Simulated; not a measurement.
# Yb2Hg2Ge2Se8, PBE +U: a self-consistent calculation at fixed positions

Program: an electronic-structure code (development build), plane waves with its own PAW datasets. The cell is a known structure type with other elements put in, then strained and with its atoms displaced. It was generated, and needn't be a real material.

## Input

Lengths are in Å, energies in eV and positions fractional. Keys for the starting density, mixing and convergence are left out.

```yaml
crystal:
  lattice:
    - [-10.899316, -0.110371, 0.030046]
    - [-0.06302, -5.513269, 3.321808]
    - [0.045174, 5.464181, 3.240789]
  atoms:
    - { symbol: Yb, position: [0.995883, 0.984321, 0.993529] }
    - { symbol: Yb, position: [0.494497, 0.998103, 0.013053] }
    - { symbol: Hg, position: [0.745823, 0.598435, 0.263169] }
    - { symbol: Hg, position: [0.250447, 0.263285, 0.599988] }
    - { symbol: Ge, position: [0.746052, 0.262489, 0.705817] }
    - { symbol: Ge, position: [0.248114, 0.694585, 0.259964] }
    - { symbol: Se, position: [0.408489, 0.938873, 0.475836] }
    - { symbol: Se, position: [0.591251, 0.464841, 0.921763] }
    - { symbol: Se, position: [0.08617, 0.927001, 0.471753] }
    - { symbol: Se, position: [0.917569, 0.466062, 0.915921] }
    - { symbol: Se, position: [0.757527, 0.884862, 0.688815] }
    - { symbol: Se, position: [0.251044, 0.687648, 0.894087] }
    - { symbol: Se, position: [0.758445, 0.176154, 0.307309] }
    - { symbol: Se, position: [0.246977, 0.2959, 0.175118] }
kpoints:
  mp_grid: { grid: [2, 3, 3], shift: [0.5, 0.0, 0.5] }
magnetization:
  spin_polarized: false
scf:
  occupations: { method: fermi_dirac }
hamiltonian:
  pseudopotentials: { kind: paw }
  xc: pbe
  hubbard:
    projectors: all-electron-ortho-atomic
    sites: [{ species: Yb, l: f, u_eff: 2.52 }]
basis:
  ecutwfc: 420
```

## Result

- Free energy: -107567.4307 eV per cell, -7683.3879 eV per atom (its zero depends on the PAW datasets)
- Energy extrapolated to zero smearing: -107567.4242 eV per cell
- Valence electrons: 244
- k-points at the start of the run: 9
- Spin: not polarised

Electrons near each atom are the smooth valence density's integral over a sphere (radii in Å: Yb 1.40, Hg 1.40, Ge 1.40, Se 1.40). The spheres may overlap, only waves up to 11 Å⁻¹ are summed, and the values aren't ionic charges.

| Atom | Electrons |
|---|---|
| Yb 1 | 21.95 |
| Yb 2 | 21.94 |
| Hg 3 | 18.69 |
| Hg 4 | 18.71 |
| Ge 5 | 13.41 |
| Ge 6 | 13.31 |
| Se 7 | 15.12 |
| Se 8 | 15.22 |
| Se 9 | 15.10 |
| Se 10 | 15.06 |
| Se 11 | 15.13 |
| Se 12 | 15.15 |
| Se 13 | 15.05 |
| Se 14 | 15.03 |

Eigenvalues of the Hubbard occupation matrices (for one spin):

- Yb 1 4f: 0.99 0.99 1.00 1.00 1.00 1.00 1.00
- Yb 2 4f: 1.00 1.00 1.00 1.00 1.00 1.00 1.00

Long-wave Fourier components of the smooth valence density, as its integral over the cell times exp(-iG·r), in electrons:

| h k l | d, Å | Re | Im |
|---|---|---|---|
| 1 0 0 | 10.898 | 1.79 | -0.57 |
| 0 1 0 | 5.669 | 27.0 | -3.88 |
| 0 0 1 | 5.596 | 26.4 | -3.18 |
| 0 1 -1 | 5.487 | -24.5 | 4.37 |
| 2 0 0 | 5.449 | -47.6 | 3.03 |
| 1 1 0 | 5.060 | 8.87 | -8.54 |
| 1 -1 0 | 4.999 | -7.95 | -13.1 |
| 1 0 -1 | 4.989 | 9.61 | 6.79 |
| 1 0 1 | 4.966 | -10.2 | 11.5 |
| 1 1 -1 | 4.941 | 19.3 | -0.54 |
| 1 -1 1 | 4.862 | -17.2 | 1.23 |
| 2 1 0 | 3.958 | 47.9 | 20.3 |
| 2 0 -1 | 3.915 | 48.1 | -12.9 |
| 2 1 -1 | 3.906 | 23.8 | 7.73 |

This state isn't known to be the ground state.
